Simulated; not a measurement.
# Br, r2SCAN: a self-consistent calculation at fixed positions

Program: an electronic-structure code (development build), plane waves with its own PAW datasets. The system is an isolated atom, molecule or cluster in a periodic box.

## Input

Lengths are in Å, energies in eV and positions fractional. Keys for the starting density, mixing and convergence are left out.

```yaml
crystal:
  lattice:
    - [10.03496, 0.0, 0.0]
    - [0.0, 8.38057, 0.0]
    - [0.0, 0.0, 8.91135]
  atoms:
    - { symbol: Br, position: [0.673017, 0.31626, 0.63824] }
kpoints:
  mp_grid: { grid: [1, 1, 1], shift: [0.0, 0.0, 0.0] }
magnetization:
  spin_polarized: false
scf:
  occupations: { method: fermi_dirac }
  lower_state_search: "off"
hamiltonian:
  pseudopotentials: { kind: paw }
  xc: r2scan
basis:
  ecutwfc: 500
```

## Result

- Free energy: -2791.2786 eV per cell, -2791.2786 eV per atom (its zero depends on the PAW datasets)
- Energy extrapolated to zero smearing: -2791.1434 eV per cell
- Valence electrons: 7
- k-points at the start of the run: 1
- Spin: not polarised

Electrons near each atom are the smooth valence density's integral over a sphere (radii in Å: Br 1.40). The spheres may overlap, only waves up to 11 Å⁻¹ are summed, and the values aren't ionic charges.

| Atom | Electrons |
|---|---|
| Br 1 | 5.72 |

Long-wave Fourier components of the smooth valence density, as its integral over the cell times exp(-iG·r), in electrons:

| h k l | d, Å | Re | Im |
|---|---|---|---|
| 1 0 0 | 10.035 | -2.99 | 5.70 |
| 0 0 1 | 8.911 | -4.07 | 4.80 |
| 0 1 0 | 8.381 | -2.51 | -5.68 |
| 1 0 1 | 6.663 | -2.17 | -5.37 |
| 1 0 -1 | 6.663 | 5.65 | -1.26 |
| 1 1 0 | 6.432 | 5.70 | 0.38 |
| 1 -1 0 | 6.432 | -3.55 | -4.48 |
| 0 1 1 | 6.105 | 5.36 | 1.58 |
| 0 1 -1 | 6.105 | -2.44 | 5.02 |
| 1 1 1 | 5.216 | -3.58 | 3.69 |
| 1 1 -1 | 5.216 | -3.05 | -4.14 |
| 1 -1 1 | 5.216 | 5.14 | 0.16 |
| 1 -1 -1 | 5.216 | -1.01 | 5.04 |
| 2 0 0 | 5.018 | -2.85 | -4.13 |

This state isn't known to be the ground state.
